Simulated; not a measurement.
# Cd2Au2Se4Cs2, r2SCAN: a self-consistent calculation at fixed positions

Program: an electronic-structure code (development build), plane waves with its own PAW datasets. The cell is a known structure type with other elements put in, at an estimated volume, with no exact symmetry. It was generated, and needn't be a real material.

## Input

Lengths are in Å, energies in eV and positions fractional. Keys for the starting density, mixing and convergence are left out.

```yaml
crystal:
  lattice:
    - [6.54044014, -0.09752661, 0.00653048]
    - [3.37432666, -7.09028649, -0.04240309]
    - [-0.00598801, -0.0392314, -6.0146943]
  atoms:
    - { symbol: Cd, position: [0.73021, 0.01925, 0.507615] }
    - { symbol: Cd, position: [0.252083, 0.97787, 0.515385] }
    - { symbol: Au, position: [0.523885, 0.970358, 0.995934] }
    - { symbol: Au, position: [0.018079, 0.011092, 0.995037] }
    - { symbol: Se, position: [0.630644, 0.776848, 0.706092] }
    - { symbol: Se, position: [0.896002, 0.228741, 0.693352] }
    - { symbol: Se, position: [0.386753, 0.232989, 0.281282] }
    - { symbol: Se, position: [0.100219, 0.780035, 0.273229] }
    - { symbol: Cs, position: [0.244665, 0.495784, 0.778595] }
    - { symbol: Cs, position: [0.743648, 0.479198, 0.254233] }
kpoints:
  mp_grid: { grid: [3, 3, 3], shift: [0.0, 0.0, 0.5] }
magnetization:
  spin_polarized: false
scf:
  occupations: { method: fermi_dirac, width: 0.1041 }
  lower_state_search: "off"
hamiltonian:
  pseudopotentials: { kind: paw }
  xc: r2scan
total_charge: 2
basis:
  ecutwfc: 500
```

## Result

- Free energy: -76172.1174 eV per cell, -7617.2117 eV per atom (its zero depends on the PAW datasets)
- Energy extrapolated to zero smearing: -76171.9763 eV per cell
- Valence electrons: 158
- k-points at the start of the run: 14
- Spin: not polarised

Electrons near each atom are the smooth valence density's integral over a sphere (radii in Å: Cd 1.40, Au 1.40, Se 1.40, Cs 1.40). The spheres may overlap, only waves up to 11 Å⁻¹ are summed, and the values aren't ionic charges.

| Atom | Electrons |
|---|---|
| Cd 1 | 18.80 |
| Cd 2 | 18.75 |
| Au 3 | 17.89 |
| Au 4 | 17.88 |
| Se 5 | 15.27 |
| Se 6 | 15.13 |
| Se 7 | 14.97 |
| Se 8 | 15.06 |
| Cs 9 | 6.64 |
| Cs 10 | 6.67 |

Long-wave Fourier components of the smooth valence density, as its integral over the cell times exp(-iG·r), in electrons:

| h k l | d, Å | Re | Im |
|---|---|---|---|
| 0 1 0 | 7.039 | 65.1 | 0.91 |
| 0 0 1 | 6.014 | -14.9 | 2.36 |
| 1 1 0 | 5.998 | 0.79 | -1.80 |
| 1 0 0 | 5.864 | -0.05 | 1.86 |
| 0 1 1 | 4.602 | -6.17 | 6.43 |
| 0 1 -1 | 4.543 | -4.09 | -0.03 |
| 1 1 1 | 4.255 | 21.9 | -3.04 |
| 1 1 -1 | 4.240 | -26.0 | 2.50 |
| 1 0 -1 | 4.214 | 23.2 | -3.73 |
| 1 0 1 | 4.183 | -20.2 | -2.22 |
| 1 2 0 | 3.867 | 3.12 | -7.19 |
| 1 -1 0 | 3.760 | -2.57 | 2.90 |
| 0 2 0 | 3.519 | 16.1 | 7.38 |
| 2 1 0 | 3.269 | 48.5 | -10.7 |

This state isn't known to be the ground state.
